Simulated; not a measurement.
# Au2YbSi2, a composed functional: a self-consistent calculation at fixed positions

Program: an electronic-structure code (development build), plane waves with its own PAW datasets. The cell is strained, with displaced atoms. It was generated, and needn't be a real material.

## Input

Lengths are in Å, energies in eV and positions fractional. Keys for the starting density, mixing and convergence are left out.

```yaml
crystal:
  lattice:
    - [0.002502, 4.377539, -0.003334]
    - [4.367397, 0.002502, -0.000161]
    - [2.185138, 2.193928, -5.132599]
  atoms:
    - { symbol: Au, position: [0.757536, 0.267789, 0.488603] }
    - { symbol: Au, position: [0.244888, 0.733527, 0.497505] }
    - { symbol: Yb, position: [0.000616, 0.99877, 0.009882] }
    - { symbol: Si, position: [0.400906, 0.393273, 0.220153] }
    - { symbol: Si, position: [0.60751, 0.589096, 0.765279] }
kpoints:
  mp_grid: { grid: [3, 3, 2], shift: [0, 0, 0] }
magnetization:
  spin_polarized: false
scf:
  occupations: { method: fermi_dirac, width: 0.0128 }
hamiltonian:
  pseudopotentials: { kind: paw }
  xc:
    exchange: hjs_pbesol
    correlation: pbesol
    exx: { coeff: 0.277, omega: 0.265 }
basis:
  ecutwfc: 420
```

## Result

The hybrid ran on the mesh above. Its free energy and density were then corrected to a 5×5×4 mesh, by adding the change that a PBEsol run showed between the two meshes.

- Free energy: -41066.6603 eV per cell, -8213.3321 eV per atom (its zero depends on the PAW datasets)
- Valence electrons: 70
- k-points at the start of the run: 10
- Spin: not polarised

Electrons near each atom are the smooth valence density's integral over a sphere (radii in Å: Au 1.40, Yb 1.40, Si 1.40). The spheres may overlap, only waves up to 11 Å⁻¹ are summed, and the values aren't ionic charges.

| Atom | Electrons |
|---|---|
| Au 1 | 18.01 |
| Au 2 | 17.99 |
| Yb 3 | 22.05 |
| Si 4 | 3.45 |
| Si 5 | 3.46 |

Long-wave Fourier components of the smooth valence density, as its integral over the cell times exp(-iG·r), in electrons:

| h k l | d, Å | Re | Im |
|---|---|---|---|
| 0 0 1 | 5.131 | -10.5 | -2.64 |
| 1 0 1 | 4.029 | 15.8 | -1.33 |
| 1 0 0 | 4.024 | 17.0 | 0.00 |
| 0 1 1 | 4.019 | 18.6 | -1.23 |
| 0 1 0 | 4.019 | 12.7 | -0.02 |
| 1 1 1 | 3.094 | -4.85 | -1.57 |
| 1 -1 0 | 3.090 | -4.99 | -0.31 |
| 1 0 2 | 2.697 | 15.8 | -1.96 |
| 1 0 -1 | 2.693 | 14.6 | 0.94 |
| 0 1 2 | 2.693 | 15.0 | -1.78 |
| 0 1 -1 | 2.693 | 18.8 | 0.95 |
| 1 1 2 | 2.651 | 35.8 | -0.28 |
| 1 -1 1 | 2.648 | 36.1 | -0.30 |
| 1 1 0 | 2.648 | 36.2 | -0.17 |

This state isn't known to be the ground state.
